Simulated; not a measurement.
# Si6N8, r2SCAN: a self-consistent calculation at fixed positions

Program: an electronic-structure code (development build), plane waves with its own PAW datasets. The cell matches entry 2102553 of the Crystallography Open Database, at 0.987 times its volume per atom.

## Input

Lengths are in Å, energies in eV and positions fractional. Keys for the starting density, mixing and convergence are left out.

```yaml
crystal:
  lattice:
    - [7.56898353, 0.0, 0.0]
    - [-3.78449176, 6.55492992, 0.0]
    - [0.0, 0.0, 2.89366875]
  atoms:
    - { symbol: Si, position: [0.76848, 0.17458, 0.25] }
    - { symbol: Si, position: [0.5939, 0.76848, 0.75] }
    - { symbol: Si, position: [0.82542, 0.5939, 0.25] }
    - { symbol: Si, position: [0.23152, 0.82542, 0.75] }
    - { symbol: Si, position: [0.4061, 0.23152, 0.25] }
    - { symbol: Si, position: [0.17458, 0.4061, 0.75] }
    - { symbol: "N", position: [0.03051, 0.3303, 0.2485] }
    - { symbol: "N", position: [0.70021, 0.03051, 0.7485] }
    - { symbol: "N", position: [0.6697, 0.70021, 0.2485] }
    - { symbol: "N", position: [0.96949, 0.6697, 0.7485] }
    - { symbol: "N", position: [0.29979, 0.96949, 0.2485] }
    - { symbol: "N", position: [0.3303, 0.29979, 0.7485] }
    - { symbol: "N", position: [0.66666, 0.33333, 0.2469] }
    - { symbol: "N", position: [0.33333, 0.66666, 0.7469] }
kpoints:
  mp_grid: { grid: [3, 3, 6], shift: [0.0, 0.0, 0.5] }
magnetization:
  spin_polarized: false
scf:
  occupations: { method: methfessel_paxton, width: 0.2667 }
  lower_state_search: "off"
hamiltonian:
  pseudopotentials: { kind: paw }
  xc: r2scan
basis:
  ecutwfc: 500
```

## Result

- Free energy: -6930.8315 eV per cell, -495.0594 eV per atom (its zero depends on the PAW datasets)
- Energy extrapolated to zero smearing: -6930.8315 eV per cell
- Valence electrons: 64
- k-points at the start of the run: 9
- Spin: not polarised

Electrons near each atom are the smooth valence density's integral over a sphere (radii in Å: Si 1.40, N 1.02). The spheres may overlap, only waves up to 11 Å⁻¹ are summed, and the values aren't ionic charges.

| Atom | Electrons |
|---|---|
| Si 1 | 5.76 |
| Si 2 | 5.76 |
| Si 3 | 5.76 |
| Si 4 | 5.76 |
| Si 5 | 5.76 |
| Si 6 | 5.76 |
| N 7 | 5.41 |
| N 8 | 5.41 |
| N 9 | 5.41 |
| N 10 | 5.41 |
| N 11 | 5.41 |
| N 12 | 5.41 |
| N 13 | 5.43 |
| N 14 | 5.43 |

Long-wave Fourier components of the smooth valence density, as its integral over the cell times exp(-iG·r), in electrons:

| h k l | d, Å | Re | Im |
|---|---|---|---|
| 0 1 0 | 6.555 | -4.41 | 0.00 |
| 1 0 0 | 6.555 | -4.41 | 0.00 |
| 1 -1 0 | 6.555 | -4.41 | 0.00 |
| 1 1 0 | 3.784 | -5.35 | 0.00 |
| 1 -2 0 | 3.784 | -5.35 | 0.00 |
| 2 -1 0 | 3.784 | -5.35 | 0.00 |
| 0 2 0 | 3.277 | -9.69 | 0.00 |
| 2 0 0 | 3.277 | -9.69 | 0.00 |
| 2 -2 0 | 3.277 | -9.69 | 0.00 |
| 0 1 1 | 2.647 | -5.51 | -0.09 |
| 0 1 -1 | 2.647 | 5.51 | -0.09 |
| 1 -1 1 | 2.647 | -5.51 | -0.09 |
| 1 -1 -1 | 2.647 | 5.51 | -0.09 |
| 1 0 1 | 2.647 | 5.51 | 0.09 |

This state isn't known to be the ground state.
